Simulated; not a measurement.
# CoCr, PBE: a self-consistent calculation at fixed positions

Program: an electronic-structure code (development build), plane waves with its own PAW datasets. The cell is a known structure type with other elements put in, at an estimated volume, with no exact symmetry. It was generated, and needn't be a real material.

## Input

Lengths are in Å, energies in eV and positions fractional. Keys for the starting density, mixing and convergence are left out.

```yaml
crystal:
  lattice:
    - [2.75728982, -0.00666913, 0.104284]
    - [0.00254429, 2.81965673, -0.06812133]
    - [0.14134163, 0.00277633, 2.88115425]
  atoms:
    - { symbol: Co, position: [0.022399702, 0.014883772, 0.999189284], spin: 2.93, spin_axis: [0.0, 0.0, 1.0] }
    - { symbol: Cr, position: [0.473823098, 0.500366479, 0.498138964], spin: 2.93, spin_axis: [1.0, 0.0, 0.0] }
kpoints:
  mp_grid: { grid: [7, 6, 6], shift: [0.5, 0.5, 0.0] }
magnetization:
  noncollinear: true
  spin_orbit: false
scf:
  occupations: { method: fermi_dirac }
hamiltonian:
  pseudopotentials: { kind: paw }
  xc: pbe
basis:
  ecutwfc: 420
```

## Result

The moments were held by a constraint that the input above leaves out: spin_locking {"lock_directions": true}.

- Free energy: -8503.2627 eV per cell, -4251.6314 eV per atom (its zero depends on the PAW datasets)
- Energy extrapolated to zero smearing: -8503.2010 eV per cell
- Valence electrons: 31
- k-points at the start of the run: 126
- Spin: spinor wavefunctions
- Total spin moment of the cell: about (0.0, 0.0, 1.2) μB

Electrons near each atom are the smooth valence density's integral over a sphere (radii in Å: Co 1.39, Cr 1.40). The spheres may overlap, only waves up to 11 Å⁻¹ are summed, and the values aren't ionic charges. The spin moments are the program's own, under a smooth weight round each atom that overlaps its neighbours', so an atom can show some of a neighbour's spin and they needn't add up to the total.

| Atom | Electrons | Spin moment (x, y, z), μB |
|---|---|---|
| Co 1 | 17.18 | 0.00, 0.00, 1.20 |
| Cr 2 | 13.89 | 0.01, 0.00, 0.03 |

Long-wave Fourier components of the smooth valence density, as its integral over the cell times exp(-iG·r), in electrons:

| h k l | d, Å | Re | Im |
|---|---|---|---|
| 0 0 1 | 2.873 | 3.19 | -0.04 |
| 0 1 0 | 2.820 | 3.14 | -1.13 |
| 1 0 0 | 2.749 | 3.19 | -3.16 |
| 1 0 1 | 2.078 | 16.5 | -0.14 |
| 0 1 -1 | 2.036 | 16.3 | -1.05 |
| 0 1 1 | 1.990 | 15.9 | -0.78 |
| 1 -1 0 | 1.969 | 15.7 | 0.62 |
| 1 1 0 | 1.968 | 15.4 | -1.14 |
| 1 0 -1 | 1.905 | 15.1 | -0.39 |
| 1 -1 1 | 1.687 | 2.83 | -1.28 |
| 1 1 1 | 1.659 | 2.60 | -2.69 |
| 1 1 -1 | 1.590 | 2.51 | -2.52 |
| 1 -1 -1 | 1.568 | 2.70 | -1.12 |
| 0 0 2 | 1.437 | 10.8 | 0.17 |
